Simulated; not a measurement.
# Lu2Sn2Tl, r2SCAN: a self-consistent calculation at fixed positions

Program: an electronic-structure code (development build), plane waves with its own PAW datasets. The cell is a known structure type with other elements put in, then strained and with its atoms displaced. It was generated, and needn't be a real material.

## Input

Lengths are in Å, energies in eV and positions fractional. Keys for the starting density, mixing and convergence are left out.

```yaml
crystal:
  lattice:
    - [-0.020841, -0.045002, 4.481234]
    - [4.656632, -3.092169, 2.250539]
    - [4.742272, 3.188486, -2.294378]
  atoms:
    - { symbol: Lu, position: [0.572588, 0.677424, 0.76461] }
    - { symbol: Lu, position: [0.547407, 0.294904, 0.263614] }
    - { symbol: Sn, position: [0.845924, 0.712164, 0.334822] }
    - { symbol: Sn, position: [0.242314, 0.287538, 0.658897] }
    - { symbol: Tl, position: [0.111018, 0.942386, 0.062496] }
kpoints:
  mp_grid: { grid: [5, 4, 4], shift: [0.0, 0.5, 0.5] }
magnetization:
  spin_polarized: false
scf:
  occupations: { method: fermi_dirac }
  lower_state_search: "off"
hamiltonian:
  pseudopotentials: { kind: paw }
  xc: r2scan
basis:
  ecutwfc: 500
```

## Result

- Free energy: -53023.4480 eV per cell, -10604.6896 eV per atom (its zero depends on the PAW datasets)
- Energy extrapolated to zero smearing: -53023.4073 eV per cell
- Valence electrons: 91
- k-points at the start of the run: 40
- Spin: not polarised

Electrons near each atom are the smooth valence density's integral over a sphere (radii in Å: Lu 1.40, Sn 1.40, Tl 1.40). The spheres may overlap, only waves up to 11 Å⁻¹ are summed, and the values aren't ionic charges.

| Atom | Electrons |
|---|---|
| Lu 1 | 22.72 |
| Lu 2 | 22.76 |
| Sn 3 | 12.66 |
| Sn 4 | 12.54 |
| Tl 5 | 11.45 |

Long-wave Fourier components of the smooth valence density, as its integral over the cell times exp(-iG·r), in electrons:

| h k l | d, Å | Re | Im |
|---|---|---|---|
| 0 0 1 | 5.244 | -2.29 | -4.18 |
| 0 1 0 | 5.146 | -11.1 | 2.22 |
| 0 1 1 | 4.699 | -8.39 | 0.21 |
| 1 0 -1 | 4.059 | -7.48 | 2.23 |
| 1 1 0 | 4.030 | -0.08 | -0.67 |
| 1 1 -1 | 3.673 | -19.0 | 5.24 |
| 1 0 0 | 3.604 | -22.7 | 6.84 |
| 0 1 -1 | 3.117 | 25.3 | 10.9 |
| 1 0 -2 | 2.922 | 50.3 | -9.59 |
| 1 2 0 | 2.867 | 34.5 | -5.78 |
| 1 1 1 | 2.866 | 43.6 | -18.5 |
| 1 -1 -1 | 2.853 | 33.2 | -15.0 |
| 0 1 2 | 2.822 | 5.70 | -4.17 |
| 0 2 1 | 2.776 | 28.9 | 3.92 |

This state isn't known to be the ground state.
